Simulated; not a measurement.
# Cl6Zr6B2C2, r2SCAN: a self-consistent calculation at fixed positions

Program: an electronic-structure code (development build), plane waves with its own PAW datasets. The cell is a known structure type with other elements put in, then strained and with its atoms displaced. It was generated, and needn't be a real material.

## Input

Lengths are in Å, energies in eV and positions fractional. Keys for the starting density, mixing and convergence are left out.

```yaml
crystal:
  lattice:
    - [7.351958, 0.004128, -0.024722]
    - [0.001954, 3.514004, 0.037916]
    - [-1.939213, 0.107593, 9.997643]
  atoms:
    - { symbol: Cl, position: [0.655434, 0.759328, 0.589764] }
    - { symbol: Cl, position: [0.346903, 0.269932, 0.409882] }
    - { symbol: Zr, position: [0.279897, 0.760832, 0.597202] }
    - { symbol: Zr, position: [0.712558, 0.219922, 0.409655] }
    - { symbol: Cl, position: [0.077161, 0.243915, 0.118432] }
    - { symbol: Cl, position: [0.892545, 0.747191, 0.871329] }
    - { symbol: Zr, position: [0.625806, 0.255791, 0.81086] }
    - { symbol: Zr, position: [0.387752, 0.786518, 0.196541] }
    - { symbol: Cl, position: [0.049784, 0.262198, 0.634222] }
    - { symbol: Cl, position: [0.979847, 0.734701, 0.365472] }
    - { symbol: Zr, position: [0.208346, 0.321733, 0.881096] }
    - { symbol: Zr, position: [0.791895, 0.79598, 0.118122] }
    - { symbol: B, position: [0.525123, 0.316766, 0.045532] }
    - { symbol: B, position: [0.474859, 0.715727, 0.952709] }
    - { symbol: C, position: [0.385543, 0.760713, 0.823007] }
    - { symbol: C, position: [0.593226, 0.289084, 0.180882] }
kpoints:
  mp_grid: { grid: [3, 5, 2], shift: [0.0, 0.5, 0.0] }
magnetization:
  spin_polarized: false
scf:
  occupations: { method: methfessel_paxton, width: 0.1669 }
  lower_state_search: "off"
hamiltonian:
  pseudopotentials: { kind: paw }
  xc: r2scan
basis:
  ecutwfc: 500
```

## Result

- Free energy: -32504.4674 eV per cell, -2031.5292 eV per atom (its zero depends on the PAW datasets)
- Energy extrapolated to zero smearing: -32504.4686 eV per cell
- Valence electrons: 128
- k-points at the start of the run: 16
- Spin: not polarised

Electrons near each atom are the smooth valence density's integral over a sphere (radii in Å: Cl 1.28, Zr 1.40, B 1.15, C 1.06). The spheres may overlap, only waves up to 11 Å⁻¹ are summed, and the values aren't ionic charges.

| Atom | Electrons |
|---|---|
| Cl 1 | 6.40 |
| Cl 2 | 6.38 |
| Zr 3 | 10.12 |
| Zr 4 | 10.04 |
| Cl 5 | 6.37 |
| Cl 6 | 6.41 |
| Zr 7 | 10.05 |
| Zr 8 | 10.07 |
| Cl 9 | 6.43 |
| Cl 10 | 6.35 |
| Zr 11 | 10.17 |
| Zr 12 | 10.05 |
| B 13 | 3.74 |
| B 14 | 3.78 |
| C 15 | 4.27 |
| C 16 | 4.23 |

Long-wave Fourier components of the smooth valence density, as its integral over the cell times exp(-iG·r), in electrons:

| h k l | d, Å | Re | Im |
|---|---|---|---|
| 0 0 1 | 9.989 | 3.99 | 0.52 |
| 1 0 0 | 7.213 | -10.2 | 0.08 |
| 1 0 -1 | 6.473 | -7.82 | 0.64 |
| 1 0 1 | 5.374 | 7.10 | 2.02 |
| 0 0 2 | 4.995 | -2.17 | 0.51 |
| 1 0 -2 | 4.538 | 8.00 | 1.35 |
| 1 0 2 | 3.778 | 1.33 | -0.11 |
| 2 0 -1 | 3.624 | -5.05 | 5.56 |
| 2 0 0 | 3.606 | -11.4 | -1.29 |
| 0 1 0 | 3.513 | -0.43 | 0.56 |
| 0 1 1 | 3.337 | 1.49 | -4.22 |
| 0 0 3 | 3.330 | -17.9 | 0.34 |
| 0 1 -1 | 3.292 | -5.73 | 4.10 |
| 1 0 -3 | 3.274 | -8.42 | -0.97 |

This state isn't known to be the ground state.
